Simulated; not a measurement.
# SeF4Br2, r2SCAN: a self-consistent calculation at fixed positions

Program: an electronic-structure code (development build), plane waves with its own PAW datasets. The system is an isolated atom, molecule or cluster in a periodic box.

## Input

Lengths are in Å, energies in eV and positions fractional. Keys for the starting density, mixing and convergence are left out.

```yaml
crystal:
  lattice:
    - [12.441106, 0.0, 0.0]
    - [0.0, 11.976853, 0.0]
    - [0.0, 0.0, 11.801573]
  atoms:
    - { symbol: Se, position: [0.509754026, 0.508469683, 0.503107571] }
    - { symbol: F, position: [0.490516103, 0.589209789, 0.384736228] }
    - { symbol: F, position: [0.599734285, 0.429141731, 0.428499153] }
    - { symbol: F, position: [0.51361454, 0.419417085, 0.615263772] }
    - { symbol: F, position: [0.406721931, 0.577775848, 0.563903866] }
    - { symbol: Br, position: [0.364958925, 0.379105677, 0.421933777] }
    - { symbol: Br, position: [0.635041075, 0.620894323, 0.57969796] }
kpoints:
  mp_grid: { grid: [1, 1, 1], shift: [0.0, 0.0, 0.0] }
magnetization:
  spin_polarized: false
scf:
  occupations: { method: gaussian, width: 0.0581 }
  lower_state_search: "off"
hamiltonian:
  pseudopotentials: { kind: paw }
  xc: r2scan
basis:
  ecutwfc: 500
```

## Result

- Free energy: -14298.2194 eV per cell, -2042.6028 eV per atom (its zero depends on the PAW datasets)
- Energy extrapolated to zero smearing: -14298.2194 eV per cell
- Valence electrons: 58
- k-points at the start of the run: 1
- Spin: not polarised

Electrons near each atom are the smooth valence density's integral over a sphere (radii in Å: Se 1.40, F 0.96, Br 1.40). The spheres may overlap, only waves up to 11 Å⁻¹ are summed, and the values aren't ionic charges.

| Atom | Electrons |
|---|---|
| Se 1 | 17.76 |
| F 2 | 6.77 |
| F 3 | 6.77 |
| F 4 | 6.78 |
| F 5 | 6.80 |
| Br 6 | 5.97 |
| Br 7 | 6.10 |

Long-wave Fourier components of the smooth valence density, as its integral over the cell times exp(-iG·r), in electrons:

| h k l | d, Å | Re | Im |
|---|---|---|---|
| 1 0 0 | 12.441 | -49.3 | 1.20 |
| 0 1 0 | 11.977 | -49.1 | 1.28 |
| 0 0 1 | 11.802 | -49.8 | -0.04 |
| 1 1 0 | 8.628 | 40.0 | -2.59 |
| 1 -1 0 | 8.628 | 44.9 | 0.07 |
| 1 0 1 | 8.562 | 40.5 | -1.12 |
| 1 0 -1 | 8.562 | 44.3 | -0.96 |
| 0 1 1 | 8.406 | 40.5 | -1.28 |
| 0 1 -1 | 8.406 | 44.4 | -1.14 |
| 1 1 1 | 6.965 | -34.0 | 2.52 |
| 1 1 -1 | 6.965 | -35.8 | 2.16 |
| 1 -1 1 | 6.965 | -38.0 | 0.04 |
| 1 -1 -1 | 6.965 | -39.4 | -0.33 |
| 2 0 0 | 6.221 | 30.2 | -2.11 |

This state isn't known to be the ground state.
